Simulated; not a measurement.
# Sr2Be2O8, a composed functional: a self-consistent calculation at fixed positions

Program: an electronic-structure code (development build), plane waves with its own PAW datasets. The cell is a known structure type with other elements put in, at an estimated volume, with no exact symmetry. It was generated, and needn't be a real material.

## Input

Lengths are in Å, energies in eV and positions fractional. Keys for the starting density, mixing and convergence are left out.

```yaml
crystal:
  lattice:
    - [-0.00148167, 4.90526675, 0.00098879]
    - [4.92278064, -0.00148167, 0.00240569]
    - [2.45778279, 2.45071449, -5.82465624]
  atoms:
    - { symbol: Sr, position: [0.848642, 0.65565, 0.747907] }
    - { symbol: Sr, position: [0.141109, 0.398923, 0.261792] }
    - { symbol: Be, position: [0.384976, 0.109444, 0.736373] }
    - { symbol: Be, position: [0.625308, 0.846136, 0.255556] }
    - { symbol: O, position: [0.156593, 0.265993, 0.92697] }
    - { symbol: O, position: [0.774236, 0.922817, 0.421666] }
    - { symbol: O, position: [0.453348, 0.796265, 0.913222] }
    - { symbol: O, position: [0.312198, 0.660447, 0.400745] }
    - { symbol: O, position: [0.850584, 0.698346, 0.080395] }
    - { symbol: O, position: [0.220565, 0.03573, 0.616308] }
    - { symbol: O, position: [0.575427, 0.235166, 0.065842] }
    - { symbol: O, position: [0.722253, 0.338764, 0.600649] }
kpoints:
  mp_grid: { grid: [4, 4, 3], shift: [0.0, 0.5, 0.0] }
magnetization:
  spin_polarized: false
scf:
  occupations: { method: gaussian, width: 0.1485 }
  lower_state_search: "off"
hamiltonian:
  pseudopotentials: { kind: paw }
  xc: { exchange: rpbe, correlation: pbe }
basis:
  ecutwfc: 420
```

## Result

- Free energy: -11832.7631 eV per cell, -986.0636 eV per atom (its zero depends on the PAW datasets)
- Energy extrapolated to zero smearing: -11832.6692 eV per cell
- Valence electrons: 72
- k-points at the start of the run: 24
- Spin: not polarised

Electrons near each atom are the smooth valence density's integral over a sphere (radii in Å: Sr 1.40, Be 1.31, O 0.95). The spheres may overlap, only waves up to 11 Å⁻¹ are summed, and the values aren't ionic charges.

| Atom | Electrons |
|---|---|
| Sr 1 | 8.50 |
| Sr 2 | 8.33 |
| Be 3 | 4.31 |
| Be 4 | 3.78 |
| O 5 | 5.34 |
| O 6 | 5.46 |
| O 7 | 5.52 |
| O 8 | 5.57 |
| O 9 | 5.47 |
| O 10 | 5.57 |
| O 11 | 5.38 |
| O 12 | 5.46 |

Long-wave Fourier components of the smooth valence density, as its integral over the cell times exp(-iG·r), in electrons:

| h k l | d, Å | Re | Im |
|---|---|---|---|
| 0 0 1 | 5.826 | 0.75 | 1.61 |
| 0 1 0 | 4.536 | -3.90 | 2.74 |
| 0 1 1 | 4.533 | -4.20 | 2.44 |
| 1 0 0 | 4.522 | 1.89 | 1.38 |
| 1 0 1 | 4.520 | -6.24 | -0.30 |
| 1 -1 0 | 3.476 | 1.32 | -0.47 |
| 1 1 1 | 3.474 | 2.46 | -0.64 |
| 0 1 -1 | 3.051 | -2.82 | -4.88 |
| 0 1 2 | 3.048 | -2.69 | -1.54 |
| 1 0 -1 | 3.046 | -0.12 | 0.38 |
| 1 0 2 | 3.045 | 2.12 | 0.21 |
| 1 -1 1 | 2.986 | 14.1 | -0.69 |
| 1 1 0 | 2.985 | -9.84 | -1.07 |
| 1 -1 -1 | 2.984 | -9.90 | -2.95 |

This state isn't known to be the ground state.
